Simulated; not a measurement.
# Cs2Zn2F8, a composed functional: a self-consistent calculation at fixed positions

Program: an electronic-structure code (development build), plane waves with its own PAW datasets. The cell is a known structure type with other elements put in, at an estimated volume. It was generated, and needn't be a real material.

## Input

Lengths are in Å, energies in eV and positions fractional. Keys for the starting density, mixing and convergence are left out.

```yaml
crystal:
  lattice:
    - [4.326265, 0.0, 0.0]
    - [2.163132, -7.498504, 0.0]
    - [0.0, 0.0, -6.025627]
  atoms:
    - { symbol: Cs, position: [0.85239, 0.29522, 0.5391] }
    - { symbol: Cs, position: [0.14761, 0.70478, 0.0391] }
    - { symbol: Zn, position: [0.41293, 0.17414, 0.0] }
    - { symbol: Zn, position: [0.58707, 0.82586, 0.5] }
    - { symbol: F, position: [0.3015, 0.397, 0.7991] }
    - { symbol: F, position: [0.6985, 0.603, 0.2991] }
    - { symbol: F, position: [0.3331, 0.3338, 0.2699] }
    - { symbol: F, position: [0.6669, 0.6662, 0.7699] }
    - { symbol: F, position: [0.4712, 0.0576, 0.6745] }
    - { symbol: F, position: [0.5288, 0.9424, 0.1745] }
    - { symbol: F, position: [0.9228, 0.1544, 0.9868] }
    - { symbol: F, position: [0.0772, 0.8456, 0.4868] }
kpoints:
  mp_grid: { grid: [4, 3, 3], shift: [0.0, 0.5, 0.5] }
magnetization:
  spin_polarized: false
scf:
  occupations: { method: fermi_dirac }
  lower_state_search: "off"
hamiltonian:
  pseudopotentials: { kind: paw }
  xc: { exchange: r2scan, correlation: pbe }
basis:
  ecutwfc: 500
```

## Result

- Free energy: -24501.6767 eV per cell, -2041.8064 eV per atom (its zero depends on the PAW datasets)
- Energy extrapolated to zero smearing: -24501.4495 eV per cell
- Valence electrons: 98
- k-points at the start of the run: 14
- Spin: not polarised

Electrons near each atom are the smooth valence density's integral over a sphere (radii in Å: Cs 1.40, Zn 1.40, F 0.96). The spheres may overlap, only waves up to 11 Å⁻¹ are summed, and the values aren't ionic charges.

| Atom | Electrons |
|---|---|
| Cs 1 | 6.70 |
| Cs 2 | 6.70 |
| Zn 3 | 11.16 |
| Zn 4 | 11.16 |
| F 5 | 6.65 |
| F 6 | 6.65 |
| F 7 | 6.65 |
| F 8 | 6.65 |
| F 9 | 6.70 |
| F 10 | 6.70 |
| F 11 | 6.67 |
| F 12 | 6.67 |

Long-wave Fourier components of the smooth valence density, as its integral over the cell times exp(-iG·r), in electrons:

| h k l | d, Å | Re | Im |
|---|---|---|---|
| 0 1 0 | 7.498 | 8.67 | 0.00 |
| 0 1 1 | 4.697 | 3.87 | -16.7 |
| 0 1 -1 | 4.697 | -3.87 | -16.7 |
| 1 0 0 | 4.157 | -21.7 | 0.00 |
| 1 1 0 | 4.157 | -21.7 | 0.00 |
| 0 2 0 | 3.749 | -15.9 | 0.00 |
| 1 0 1 | 3.422 | 0.42 | -10.7 |
| 1 0 -1 | 3.422 | -0.42 | -10.7 |
| 1 1 1 | 3.422 | -0.42 | 10.7 |
| 1 1 -1 | 3.422 | 0.42 | 10.7 |
| 1 -1 0 | 3.271 | 7.08 | 0.00 |
| 1 2 0 | 3.271 | 7.08 | 0.00 |
| 0 2 1 | 3.183 | 6.06 | -22.4 |
| 0 2 -1 | 3.183 | -6.06 | -22.4 |

This state isn't known to be the ground state.
